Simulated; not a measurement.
# Cs2Ho2Ag2Te6, LDA: a self-consistent calculation at fixed positions

Program: an electronic-structure code (development build), plane waves with its own PAW datasets. The cell is a known structure type with other elements put in, then strained and with its atoms displaced. It was generated, and needn't be a real material.

## Input

Lengths are in Å, energies in eV and positions fractional. Keys for the starting density, mixing and convergence are left out.

```yaml
crystal:
  lattice:
    - [4.393248, -0.01662, -0.013782]
    - [2.227842, -8.232974, 0.020033]
    - [0.036136, 0.037584, -11.498596]
  atoms:
    - { symbol: Cs, position: [0.283686, 0.465295, 0.761592] }
    - { symbol: Cs, position: [0.688215, 0.529081, 0.245373] }
    - { symbol: Ho, position: [0.505374, 0.013607, 0.515211] }
    - { symbol: Ho, position: [0.585671, 0.971177, 0.026749] }
    - { symbol: Ag, position: [0.997534, 0.89811, 0.274755] }
    - { symbol: Ag, position: [0.93428, 0.122579, 0.754842] }
    - { symbol: Te, position: [0.171809, 0.733268, 0.436648] }
    - { symbol: Te, position: [0.903835, 0.221428, 0.987764] }
    - { symbol: Te, position: [0.82288, 0.27073, 0.512831] }
    - { symbol: Te, position: [0.146358, 0.732069, 0.040798] }
    - { symbol: Te, position: [0.415309, 0.109956, 0.267194] }
    - { symbol: Te, position: [0.574715, 0.880549, 0.751214] }
kpoints:
  mp_grid: { grid: [4, 3, 2], shift: [0.0, 0.0, 0.5] }
magnetization:
  spin_polarized: false
scf:
  occupations: { method: cold, width: 0.0103 }
  lower_state_search: "off"
hamiltonian:
  pseudopotentials: { kind: paw }
  xc: lda
basis:
  ecutwfc: 420
```

## Result

- Free energy: -89092.1387 eV per cell, -7424.3449 eV per atom (its zero depends on the PAW datasets)
- Energy extrapolated to zero smearing: -89092.1390 eV per cell
- Valence electrons: 194
- k-points at the start of the run: 12
- Spin: not polarised

Electrons near each atom are the smooth valence density's integral over a sphere (radii in Å: Cs 1.40, Ho 1.40, Ag 1.40, Te 1.40). The spheres may overlap, only waves up to 11 Å⁻¹ are summed, and the values aren't ionic charges.

| Atom | Electrons |
|---|---|
| Cs 1 | 6.67 |
| Cs 2 | 6.70 |
| Ho 3 | 18.95 |
| Ho 4 | 19.01 |
| Ag 5 | 18.29 |
| Ag 6 | 17.97 |
| Te 7 | 14.27 |
| Te 8 | 14.14 |
| Te 9 | 14.12 |
| Te 10 | 14.19 |
| Te 11 | 14.15 |
| Te 12 | 14.10 |

Long-wave Fourier components of the smooth valence density, as its integral over the cell times exp(-iG·r), in electrons:

| h k l | d, Å | Re | Im |
|---|---|---|---|
| 0 0 1 | 11.498 | -2.48 | -8.59 |
| 0 1 0 | 8.224 | 70.6 | 0.69 |
| 0 1 -1 | 6.710 | -18.2 | 6.59 |
| 0 1 1 | 6.669 | 18.6 | 2.73 |
| 0 0 2 | 5.749 | 11.0 | 3.33 |
| 0 1 -2 | 4.727 | 1.99 | -0.01 |
| 0 1 2 | 4.697 | -3.21 | -4.07 |
| 1 1 0 | 4.252 | 9.58 | 10.3 |
| 1 0 0 | 4.236 | 3.08 | 11.9 |
| 0 2 0 | 4.112 | 2.07 | -3.38 |
| 1 1 1 | 3.994 | 15.1 | 0.16 |
| 1 0 1 | 3.985 | -6.76 | 2.18 |
| 1 1 -1 | 3.983 | -17.8 | 3.89 |
| 1 0 -1 | 3.965 | 21.8 | 7.46 |

This state isn't known to be the ground state.
